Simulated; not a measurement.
# In2ZnSe4, PBE: a self-consistent calculation at fixed positions

Program: an electronic-structure code (development build), plane waves with its own PAW datasets. The cell is a known structure type with other elements put in, then strained and with its atoms displaced. It was generated, and needn't be a real material.

## Input

Lengths are in Å, energies in eV and positions fractional. Keys for the starting density, mixing and convergence are left out.

```yaml
crystal:
  lattice:
    - [-0.011215, 5.909743, 0.004118]
    - [5.905137, -0.011215, -0.004617]
    - [2.951576, 2.945147, -5.907093]
  atoms:
    - { symbol: In, position: [0.527656, 0.516241, 0.974335] }
    - { symbol: In, position: [0.792581, 0.286686, 0.480827] }
    - { symbol: Zn, position: [0.028371, 0.006984, 0.991471] }
    - { symbol: Se, position: [0.416642, 0.357882, 0.732178] }
    - { symbol: Se, position: [0.651512, 0.128428, 0.25221] }
    - { symbol: Se, position: [0.87575, 0.891451, 0.714934] }
    - { symbol: Se, position: [0.12289, 0.593568, 0.257346] }
kpoints:
  mp_grid: { grid: [4, 4, 3], shift: [0.0, 0.0, 0.5] }
magnetization:
  spin_polarized: false
scf:
  occupations: { method: fermi_dirac }
  lower_state_search: "off"
hamiltonian:
  pseudopotentials: { kind: paw }
  xc: pbe
basis:
  ecutwfc: 420
```

## Result

- Free energy: -36393.0215 eV per cell, -5199.0031 eV per atom (its zero depends on the PAW datasets)
- Energy extrapolated to zero smearing: -36393.0214 eV per cell
- Valence electrons: 102
- k-points at the start of the run: 26
- Spin: not polarised

Electrons near each atom are the smooth valence density's integral over a sphere (radii in Å: In 1.40, Zn 1.40, Se 1.40). The spheres may overlap, only waves up to 11 Å⁻¹ are summed, and the values aren't ionic charges.

| Atom | Electrons |
|---|---|
| In 1 | 11.52 |
| In 2 | 11.98 |
| Zn 3 | 11.01 |
| Se 4 | 15.16 |
| Se 5 | 15.03 |
| Se 6 | 15.12 |
| Se 7 | 15.32 |

Long-wave Fourier components of the smooth valence density, as the integral over the cell of the density times exp(-iG·r), in electrons:

| h k l | d, Å | Re | Im |
|---|---|---|---|
| 0 0 1 | 5.907 | 4.95 | 0.58 |
| 1 0 0 | 5.288 | 2.40 | 14.5 |
| 0 1 1 | 5.285 | -0.06 | 12.7 |
| 1 0 1 | 5.282 | -3.86 | -16.7 |
| 0 1 0 | 5.279 | -2.28 | -13.9 |
| 1 -1 0 | 4.185 | 8.81 | -0.75 |
| 1 1 1 | 4.169 | 9.60 | -0.61 |
| 1 -1 -1 | 3.418 | 15.1 | -50.5 |
| 1 -1 1 | 3.412 | 29.3 | 46.4 |
| 1 1 2 | 3.406 | 28.7 | -48.8 |
| 1 1 0 | 3.406 | 26.8 | 38.3 |
| 1 0 -1 | 3.279 | -2.20 | -4.02 |
| 0 1 2 | 3.279 | 2.25 | -7.90 |
| 1 0 2 | 3.275 | 4.44 | 2.35 |

This state isn't known to be the ground state.
